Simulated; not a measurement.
# KPt2Pr, PBE: a self-consistent calculation at fixed positions

Program: an electronic-structure code (development build), plane waves with its own PAW datasets. The cell is a known structure type with other elements put in, then strained and with its atoms displaced. It was generated, and needn't be a real material.

## Input

Lengths are in Å, energies in eV and positions fractional. Keys for the starting density, mixing and convergence are left out.

```yaml
crystal:
  lattice:
    - [2.185933, 3.574438, 0.127516]
    - [-1.897913, 3.40815, 0.027073]
    - [-1.818769, 1.236254, 7.025118]
  atoms:
    - { symbol: K, position: [0.519881, 0.985412, 0.495127] }
    - { symbol: Pt, position: [0.252628, 0.491668, 0.783355] }
    - { symbol: Pt, position: [0.721961, 0.524689, 0.213737] }
    - { symbol: Pr, position: [0.001769, 0.014035, 0.996886] }
kpoints:
  mp_grid: { grid: [5, 6, 3], shift: [0.0, 0.0, 0.0] }
magnetization:
  spin_polarized: false
scf:
  occupations: { method: fermi_dirac }
  lower_state_search: "off"
hamiltonian:
  pseudopotentials: { kind: paw }
  xc: pbe
basis:
  ecutwfc: 420
```

## Result

- Free energy: -33519.4200 eV per cell, -8379.8550 eV per atom (its zero depends on the PAW datasets)
- Energy extrapolated to zero smearing: -33519.2186 eV per cell
- Valence electrons: 58
- k-points at the start of the run: 46
- Spin: not polarised

Electrons near each atom are the smooth valence density's integral over a sphere (radii in Å: K 1.40, Pt 1.40, Pr 1.40). The spheres may overlap, only waves up to 11 Å⁻¹ are summed, and the values aren't ionic charges.

| Atom | Electrons |
|---|---|
| K 1 | 7.97 |
| Pt 2 | 17.04 |
| Pt 3 | 17.04 |
| Pr 4 | 10.67 |

Long-wave Fourier components of the smooth valence density, as its integral over the cell times exp(-iG·r), in electrons:

| h k l | d, Å | Re | Im |
|---|---|---|---|
| 0 0 1 | 7.039 | 10.2 | 0.03 |
| 1 0 0 | 3.629 | -1.18 | 0.46 |
| 0 0 2 | 3.519 | -9.92 | 0.21 |
| 1 1 0 | 3.412 | 0.73 | -0.47 |
| 1 0 -1 | 3.378 | -11.9 | -2.76 |
| 1 1 1 | 3.347 | -11.4 | -1.42 |
| 0 1 1 | 3.344 | -1.87 | -0.99 |
| 0 1 0 | 3.252 | -11.6 | 1.14 |
| 1 0 1 | 3.091 | 32.2 | 1.46 |
| 1 1 -1 | 2.852 | 30.1 | -0.52 |
| 0 1 2 | 2.832 | 29.3 | -0.17 |
| 1 1 2 | 2.742 | -8.15 | -0.82 |
| 1 0 -2 | 2.676 | -6.39 | 0.17 |
| 0 1 -1 | 2.672 | -6.05 | -0.41 |

This state isn't known to be the ground state.
